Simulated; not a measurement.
# FeO3La, PBEsol +U: a self-consistent calculation at fixed positions

Program: an electronic-structure code (development build), plane waves with its own PAW datasets. The cell is a known structure type with other elements put in, at an estimated volume. It was generated, and needn't be a real material.

## Input

Lengths are in Å, energies in eV and positions fractional. Keys for the starting density, mixing and convergence are left out.

```yaml
crystal:
  lattice:
    - [4.07069303, 0.0, 0.0]
    - [0.0, 4.07069303, 0.0]
    - [0.0, 0.0, 4.07069303]
  atoms:
    - { symbol: Fe, position: [0.0, 0.0, 0.0], spin: 5.0 }
    - { symbol: O, position: [0.5, 0.0, 0.0] }
    - { symbol: O, position: [0.0, 0.5, 0.0] }
    - { symbol: O, position: [0.0, 0.0, 0.5] }
    - { symbol: La, position: [0.5, 0.5, 0.5] }
kpoints:
  mp_grid: { grid: [5, 5, 5], shift: [0.0, 0.0, 0.0] }
magnetization:
  spin_polarized: true
scf:
  occupations: { method: fermi_dirac }
hamiltonian:
  pseudopotentials: { kind: paw }
  xc: pbesol
  hubbard:
    projectors: all-electron-ortho-atomic
    sites: [{ species: Fe, l: d, u_eff: 6.1 }]
basis:
  ecutwfc: 420
```

## Result

- Free energy: -12293.7213 eV per cell, -2458.7443 eV per atom (its zero depends on the PAW datasets)
- Energy extrapolated to zero smearing: -12293.7211 eV per cell
- Valence electrons: 45
- k-points at the start of the run: 10
- Spin: collinear
- Total spin moment of the cell: about 5.0 μB

Electrons near each atom are the smooth valence density's integral over a sphere (radii in Å: Fe 1.40, O 0.95, La 1.40). The spheres may overlap, only waves up to 11 Å⁻¹ are summed, and the values aren't ionic charges. The spin moments are the program's own, from other spheres that don't overlap.

| Atom | Electrons | Spin moment, μB |
|---|---|---|
| Fe 1 | 15.67 | 4.05 |
| O 2 | 5.64 | 0.18 |
| O 3 | 5.64 | 0.18 |
| O 4 | 5.64 | 0.18 |
| La 5 | 8.00 | 0.00 |

Eigenvalues of the Hubbard occupation matrices (spin up; spin down):

- Fe 1 3d: 0.99 0.99 1.00 1.00 1.00; 0.08 0.08 0.08 0.24 0.24

Long-wave Fourier components of the smooth valence density, as its integral over the cell times exp(-iG·r), in electrons:

| h k l | d, Å | Re | Im |
|---|---|---|---|
| 0 0 1 | 4.071 | 12.0 | 0.00 |
| 0 1 0 | 4.071 | 12.0 | 0.00 |
| 1 0 0 | 4.071 | 12.0 | 0.00 |
| 0 1 1 | 2.878 | 10.1 | 0.00 |
| 0 1 -1 | 2.878 | 10.1 | 0.00 |
| 1 0 1 | 2.878 | 10.1 | 0.00 |
| 1 0 -1 | 2.878 | 10.1 | 0.00 |
| 1 1 0 | 2.878 | 10.1 | 0.00 |
| 1 -1 0 | 2.878 | 10.1 | 0.00 |
| 1 1 1 | 2.350 | -3.92 | 0.00 |
| 1 1 -1 | 2.350 | -3.92 | 0.00 |
| 1 -1 1 | 2.350 | -3.92 | 0.00 |
| 1 -1 -1 | 2.350 | -3.92 | 0.00 |
| 0 0 2 | 2.035 | 19.1 | 0.00 |

This state isn't known to be the ground state.
